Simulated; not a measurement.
# Rb2I2Ag2Br2, r2SCAN: a self-consistent calculation at fixed positions

Program: an electronic-structure code (development build), plane waves with its own PAW datasets. The cell is a known structure type with other elements put in, at an estimated volume. It was generated, and needn't be a real material.

## Input

Lengths are in Å, energies in eV and positions fractional. Keys for the starting density, mixing and convergence are left out.

```yaml
crystal:
  lattice:
    - [4.871037, 0.0, 0.0]
    - [2.435519, -7.89532, 0.0]
    - [0.0, 0.0, -7.7014]
  atoms:
    - { symbol: Rb, position: [0.39647, 0.20706, 0.25] }
    - { symbol: Rb, position: [0.60353, 0.79294, 0.75] }
    - { symbol: I, position: [0.29755, 0.4049, 0.75] }
    - { symbol: I, position: [0.70245, 0.5951, 0.25] }
    - { symbol: Ag, position: [0.88317, 0.23366, 0.75] }
    - { symbol: Ag, position: [0.11683, 0.76634, 0.25] }
    - { symbol: Br, position: [0.0, 0.0, 0.5] }
    - { symbol: Br, position: [0.0, 0.0, 0.0] }
kpoints:
  mp_grid: { grid: [4, 3, 3], shift: [0.0, 0.0, 0.5] }
magnetization:
  spin_polarized: false
scf:
  occupations: { method: fermi_dirac, width: 0.0316 }
  lower_state_search: "off"
hamiltonian:
  pseudopotentials: { kind: paw }
  xc: r2scan
basis:
  ecutwfc: 500
```

## Result

- Free energy: -42414.6858 eV per cell, -5301.8357 eV per atom (its zero depends on the PAW datasets)
- Energy extrapolated to zero smearing: -42414.6858 eV per cell
- Valence electrons: 104
- k-points at the start of the run: 14
- Spin: not polarised

Electrons near each atom are the smooth valence density's integral over a sphere (radii in Å: Rb 1.40, I 1.40, Ag 1.40, Br 1.40). The spheres may overlap, only waves up to 11 Å⁻¹ are summed, and the values aren't ionic charges.

| Atom | Electrons |
|---|---|
| Rb 1 | 7.45 |
| Rb 2 | 7.45 |
| I 3 | 15.13 |
| I 4 | 15.13 |
| Ag 5 | 18.01 |
| Ag 6 | 18.01 |
| Br 7 | 6.16 |
| Br 8 | 6.16 |

Long-wave Fourier components of the smooth valence density, as its integral over the cell times exp(-iG·r), in electrons:

| h k l | d, Å | Re | Im |
|---|---|---|---|
| 0 1 0 | 7.895 | -5.63 | 0.00 |
| 0 1 1 | 5.513 | 36.1 | 0.00 |
| 0 1 -1 | 5.513 | -36.1 | 0.00 |
| 1 0 0 | 4.655 | 15.6 | 0.00 |
| 1 1 0 | 4.655 | 15.6 | 0.00 |
| 1 0 1 | 3.984 | -2.84 | 0.00 |
| 1 0 -1 | 3.984 | 2.84 | 0.00 |
| 1 1 1 | 3.984 | 2.84 | 0.00 |
| 1 1 -1 | 3.984 | -2.84 | 0.00 |
| 0 2 0 | 3.948 | -20.8 | 0.00 |
| 0 0 2 | 3.851 | -56.0 | 0.00 |
| 1 -1 0 | 3.575 | 12.8 | 0.00 |
| 1 2 0 | 3.575 | 12.8 | 0.00 |
| 0 2 1 | 3.513 | -20.8 | 0.00 |

This state isn't known to be the ground state.
